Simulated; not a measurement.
# Zn2Pt2, r2SCAN: a self-consistent calculation at fixed positions

Program: an electronic-structure code (development build), plane waves with its own PAW datasets. The cell is a slab in vacuum. It was generated, and needn't be a real material.

## Input

Lengths are in Å, energies in eV and positions fractional. Keys for the starting density, mixing and convergence are left out.

```yaml
crystal:
  lattice:
    - [4.149433, 0.0, 0.0]
    - [0.012292, 3.370203, 0.0]
    - [0.0, 0.0, 18.95575782]
  atoms:
    - { symbol: Zn, position: [0.509355, 0.46488, 0.44852205] }
    - { symbol: Zn, position: [0.013605, 0.452791, 0.55158744] }
    - { symbol: Pt, position: [0.978978, 0.039804, 0.44841257] }
    - { symbol: Pt, position: [0.525501, 0.003796, 0.55146385] }
kpoints:
  mp_grid: { grid: [4, 5, 1], shift: [0.5, 0.5, 0.0] }
magnetization:
  spin_polarized: false
scf:
  occupations: { method: cold, width: 0.0227 }
  lower_state_search: "off"
hamiltonian:
  pseudopotentials: { kind: paw }
  xc: r2scan
efield:
  axis: 3
  dipole_correction: true
basis:
  ecutwfc: 500
```

## Result

- Free energy: -31723.9575 eV per cell, -7930.9894 eV per atom (its zero depends on the PAW datasets)
- Energy extrapolated to zero smearing: -31723.9568 eV per cell
- Valence electrons: 60
- k-points at the start of the run: 10
- Spin: not polarised

Electrons near each atom are the smooth valence density's integral over a sphere (radii in Å: Zn 1.40, Pt 1.40). The spheres may overlap, only waves up to 11 Å⁻¹ are summed, and the values aren't ionic charges.

| Atom | Electrons |
|---|---|
| Zn 1 | 11.42 |
| Zn 2 | 11.40 |
| Pt 3 | 17.02 |
| Pt 4 | 17.02 |

Long-wave Fourier components of the smooth valence density, as its integral over the cell times exp(-iG·r), in electrons:

| h k l | d, Å | Re | Im |
|---|---|---|---|
| 0 0 1 | 18.956 | -56.1 | -0.01 |
| 0 0 2 | 9.478 | 45.5 | 0.01 |
| 0 0 3 | 6.319 | -30.3 | -0.01 |
| 0 0 4 | 4.739 | 13.6 | 0.01 |
| 1 0 0 | 4.149 | 0.04 | 3.77 |
| 1 0 1 | 4.053 | 0.30 | -5.96 |
| 1 0 -1 | 4.053 | -0.36 | -1.10 |
| 1 0 2 | 3.801 | -0.60 | 7.13 |
| 1 0 -2 | 3.801 | 0.62 | -1.42 |
| 0 0 5 | 3.791 | 1.97 | 0.00 |
| 1 0 3 | 3.468 | 0.83 | -7.06 |
| 1 0 -3 | 3.468 | -0.79 | 3.27 |
| 0 1 0 | 3.370 | 6.40 | -7.91 |
| 0 1 1 | 3.318 | -6.58 | 7.60 |

This state isn't known to be the ground state.
